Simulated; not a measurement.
# SbHfMn, HSE06: a self-consistent calculation at fixed positions

Program: an electronic-structure code (development build), plane waves with its own PAW datasets. The cell is a known structure type with other elements put in, then strained and with its atoms displaced. It was generated, and needn't be a real material.

## Input

Lengths are in Å, energies in eV and positions fractional. Keys for the starting density, mixing and convergence are left out.

```yaml
crystal:
  lattice:
    - [0.091958, 3.075651, 3.09057]
    - [3.222591, 0.040042, 3.142487]
    - [3.196952, 3.101928, 0.065681]
  atoms:
    - { symbol: Sb, position: [0.001183, 0.030949, 0.037464] }
    - { symbol: Hf, position: [0.492462, 0.501844, 0.520032] }
    - { symbol: Mn, position: [0.248511, 0.269381, 0.251708] }
kpoints:
  mp_grid: { grid: [3, 3, 3], shift: [0, 0, 0] }
magnetization:
  spin_polarized: false
scf:
  occupations: { method: fermi_dirac }
hamiltonian:
  pseudopotentials: { kind: paw }
  xc: hse06
basis:
  ecutwfc: 420
```

## Result

The hybrid ran on the mesh above. Its free energy and density were then corrected to a 5×5×5 mesh, by adding the change that a PBE run showed between the two meshes.

- Free energy: -26106.7524 eV per cell, -8702.2508 eV per atom (its zero depends on the PAW datasets)
- Valence electrons: 56
- k-points at the start of the run: 14
- Spin: not polarised

Electrons near each atom are the smooth valence density's integral over a sphere (radii in Å: Sb 1.40, Hf 1.40, Mn 1.40). The spheres may overlap, only waves up to 11 Å⁻¹ are summed, and the values aren't ionic charges.

| Atom | Electrons |
|---|---|
| Sb 1 | 13.31 |
| Hf 2 | 24.01 |
| Mn 3 | 14.93 |

Long-wave Fourier components of the smooth valence density, as its integral over the cell times exp(-iG·r), in electrons:

| h k l | d, Å | Re | Im |
|---|---|---|---|
| 1 1 1 | 3.660 | -8.65 | 8.97 |
| 0 1 0 | 3.598 | -10.7 | -13.3 |
| 0 0 1 | 3.559 | -9.35 | -11.5 |
| 1 0 0 | 3.520 | -8.93 | -12.4 |
| 0 1 1 | 3.162 | 15.5 | -4.89 |
| 1 1 0 | 3.082 | 15.9 | 0.02 |
| 1 0 1 | 3.068 | 15.7 | -3.55 |
| 1 2 1 | 2.250 | 27.2 | -7.36 |
| 1 1 2 | 2.225 | 26.6 | -8.13 |
| 1 -1 0 | 2.179 | 27.7 | 3.06 |
| 2 1 1 | 2.179 | 27.2 | -4.26 |
| 0 1 -1 | 2.170 | 27.7 | 0.88 |
| 1 0 -1 | 2.167 | 27.3 | 3.90 |
| 1 2 2 | 1.929 | -9.45 | -8.46 |

This state isn't known to be the ground state.
